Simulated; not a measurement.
# YRu2Si2, PBE: a self-consistent calculation at fixed positions

Program: an electronic-structure code (development build), plane waves with its own PAW datasets. The cell matches entry 1538179 of the Crystallography Open Database, at 1.006 times its volume per atom.

## Input

Lengths are in Å, energies in eV and positions fractional. Keys for the starting density, mixing and convergence are left out.

```yaml
crystal:
  lattice:
    - [0.0, 4.164297, 0.0]
    - [4.164297, 0.0, 0.0]
    - [2.082148, 2.082148, -4.778414]
  atoms:
    - { symbol: "Y", position: [0.0, 0.0, 0.0] }
    - { symbol: Ru, position: [0.75, 0.25, 0.5] }
    - { symbol: Ru, position: [0.25, 0.75, 0.5] }
    - { symbol: Si, position: [0.375, 0.375, 0.25] }
    - { symbol: Si, position: [0.625, 0.625, 0.75] }
kpoints:
  mp_grid: { grid: [5, 5, 4], shift: [0.0, 0.0, 0.5] }
magnetization:
  spin_polarized: false
scf:
  occupations: { method: fermi_dirac }
  lower_state_search: "off"
hamiltonian:
  pseudopotentials: { kind: paw }
  xc: pbe
basis:
  ecutwfc: 420
```

## Result

- Free energy: -16882.1521 eV per cell, -3376.4304 eV per atom (its zero depends on the PAW datasets)
- Energy extrapolated to zero smearing: -16882.1104 eV per cell
- Valence electrons: 51
- k-points at the start of the run: 30
- Spin: not polarised

Electrons near each atom are the smooth valence density's integral over a sphere (radii in Å: Y 1.40, Ru 1.40, Si 1.40). The spheres may overlap, only waves up to 11 Å⁻¹ are summed, and the values aren't ionic charges.

| Atom | Electrons |
|---|---|
| Y 1 | 8.85 |
| Ru 2 | 15.43 |
| Ru 3 | 15.43 |
| Si 4 | 3.96 |
| Si 5 | 3.96 |

Long-wave Fourier components of the smooth valence density, as its integral over the cell times exp(-iG·r), in electrons:

| h k l | d, Å | Re | Im |
|---|---|---|---|
| 0 0 1 | 4.778 | -18.2 | 0.00 |
| 0 1 0 | 3.818 | 4.05 | 0.00 |
| 0 1 1 | 3.818 | 4.06 | 0.00 |
| 1 0 0 | 3.818 | 4.05 | 0.00 |
| 1 0 1 | 3.818 | 4.06 | 0.00 |
| 1 1 1 | 2.945 | -11.8 | 0.00 |
| 1 -1 0 | 2.945 | -11.8 | 0.00 |
| 0 1 2 | 2.530 | 5.03 | 0.00 |
| 0 1 -1 | 2.530 | 5.02 | 0.00 |
| 1 0 2 | 2.530 | 5.03 | 0.00 |
| 1 0 -1 | 2.530 | 5.02 | 0.00 |
| 1 1 0 | 2.507 | 20.0 | 0.00 |
| 1 1 2 | 2.507 | 20.1 | 0.00 |
| 1 -1 1 | 2.507 | 20.1 | 0.00 |

This state isn't known to be the ground state.
